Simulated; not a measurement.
# O4Li2Cr2, r2SCAN: a self-consistent calculation at fixed positions

Program: an electronic-structure code (development build), plane waves with its own PAW datasets. The cell is strained, with displaced atoms. It was generated, and needn't be a real material.

## Input

Lengths are in Å, energies in eV and positions fractional. Keys for the starting density, mixing and convergence are left out.

```yaml
crystal:
  lattice:
    - [4.35816, 2.538848, -0.209747]
    - [-1.424256, 2.489546, 0.002333]
    - [-0.190066, -1.764961, 4.837346]
  atoms:
    - { symbol: O, position: [0.116272, 0.353063, 0.718604] }
    - { symbol: O, position: [0.621925, 0.856021, 0.724201] }
    - { symbol: O, position: [0.380703, 0.13375, 0.273586] }
    - { symbol: O, position: [0.880733, 0.648167, 0.277793] }
    - { symbol: Li, position: [0.007489, 0.991341, 0.001678] }
    - { symbol: Li, position: [0.498338, 0.497104, 0.996891] }
    - { symbol: Cr, position: [0.257843, 0.751194, 0.50551] }
    - { symbol: Cr, position: [0.747314, 0.25204, 0.505573] }
kpoints:
  mp_grid: { grid: [4, 7, 4], shift: [0.5, 0.5, 0.5] }
magnetization:
  spin_polarized: false
scf:
  occupations: { method: gaussian, width: 0.0528 }
  lower_state_search: "off"
hamiltonian:
  pseudopotentials: { kind: paw }
  xc: r2scan
basis:
  ecutwfc: 500
```

## Result

- Free energy: -9454.7074 eV per cell, -1181.8384 eV per atom (its zero depends on the PAW datasets)
- Energy extrapolated to zero smearing: -9454.7024 eV per cell
- Valence electrons: 58
- k-points at the start of the run: 56
- Spin: not polarised

Electrons near each atom are the smooth valence density's integral over a sphere (radii in Å: O 0.95, Li 1.40, Cr 1.40). The spheres may overlap, only waves up to 11 Å⁻¹ are summed, and the values aren't ionic charges.

| Atom | Electrons |
|---|---|
| O 1 | 5.80 |
| O 2 | 5.81 |
| O 3 | 5.78 |
| O 4 | 5.77 |
| Li 5 | 3.31 |
| Li 6 | 3.29 |
| Cr 7 | 14.32 |
| Cr 8 | 14.37 |

Long-wave Fourier components of the smooth valence density, as the integral over the cell of the density times exp(-iG·r), in electrons:

| h k l | d, Å | Re | Im |
|---|---|---|---|
| 1 0 0 | 4.886 | -0.63 | 0.02 |
| 0 0 1 | 4.791 | -22.1 | 0.77 |
| 1 0 -1 | 3.952 | 0.63 | -0.15 |
| 1 0 1 | 3.059 | 0.26 | -0.09 |
| 0 1 0 | 2.749 | 0.31 | 0.27 |
| 0 1 -1 | 2.746 | -0.12 | 0.34 |
| 1 1 -1 | 2.480 | -12.5 | -0.08 |
| 1 -1 0 | 2.465 | -11.6 | -0.10 |
| 2 0 0 | 2.443 | -11.6 | 0.40 |
| 2 0 -1 | 2.438 | 4.05 | 0.02 |
| 1 0 -2 | 2.402 | -0.24 | -0.06 |
| 0 0 2 | 2.396 | 4.76 | -1.34 |
| 1 1 0 | 2.333 | 4.17 | -0.57 |
| 1 -1 1 | 2.316 | 4.04 | -0.73 |

This state isn't known to be the ground state. Spin polarisation was switched off, and a magnetic state may lie much lower.
